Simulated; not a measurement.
# HfF, a composed functional: a self-consistent calculation at fixed positions

Program: an electronic-structure code (development build), plane waves with its own PAW datasets. The system is an isolated atom, molecule or cluster in a periodic box.

## Input

Lengths are in Å, energies in eV and positions fractional. Keys for the starting density, mixing and convergence are left out.

```yaml
crystal:
  lattice:
    - [9.18189, 0.0, 0.0]
    - [0.0, 8.726627, 0.0]
    - [0.0, 0.0, 7.646226]
  atoms:
    - { symbol: Hf, position: [0.616073094, 0.566077294, 0.53138349], spin: 1.0 }
    - { symbol: F, position: [0.383926906, 0.433922706, 0.46861651] }
kpoints:
  mp_grid: { grid: [1, 1, 1], shift: [0.0, 0.0, 0.0] }
magnetization:
  spin_polarized: true
scf:
  occupations: { method: cold, width: 0.1012 }
hamiltonian:
  pseudopotentials: { kind: paw }
  xc:
    exchange: { pbe: { weight: 1.0, kappa: 0.547, mu: 0.1082 } }
    correlation: pbesol
basis:
  ecutwfc: 420
```

## Result

- Free energy: -16364.3945 eV per cell, -8182.1973 eV per atom (its zero depends on the PAW datasets)
- Energy extrapolated to zero smearing: -16364.3945 eV per cell
- Valence electrons: 33
- k-points at the start of the run: 1
- Spin: collinear
- Total spin moment of the cell: about 1.0 μB

Electrons near each atom are the smooth valence density's integral over a sphere (radii in Å: Hf 1.40, F 0.96). The spheres may overlap, only waves up to 11 Å⁻¹ are summed, and the values aren't ionic charges. The spin moments are the program's own, from other spheres that don't overlap.

| Atom | Electrons | Spin moment, μB |
|---|---|---|
| Hf 1 | 23.44 | 0.56 |
| F 2 | 6.54 | -0.04 |

Long-wave Fourier components of the smooth valence density, as its integral over the cell times exp(-iG·r), in electrons:

| h k l | d, Å | Re | Im |
|---|---|---|---|
| 1 0 0 | 9.182 | -23.4 | 11.4 |
| 0 1 0 | 8.727 | -28.6 | 6.85 |
| 0 0 1 | 7.646 | -30.1 | 3.25 |
| 1 1 0 | 6.325 | 12.3 | -14.7 |
| 1 -1 0 | 6.325 | 28.3 | -4.95 |
| 1 0 1 | 5.876 | 17.6 | -12.6 |
| 1 0 -1 | 5.876 | 25.3 | -7.98 |
| 0 1 1 | 5.751 | 23.9 | -8.98 |
| 0 1 -1 | 5.751 | 28.5 | -3.37 |
| 1 1 1 | 4.874 | -6.35 | 14.6 |
| 1 1 -1 | 4.874 | -16.4 | 12.1 |
| 1 -1 1 | 4.874 | -24.4 | 7.26 |
| 1 -1 -1 | 4.874 | -27.8 | 1.73 |
| 2 0 0 | 4.591 | 3.05 | -14.6 |

This state isn't known to be the ground state.
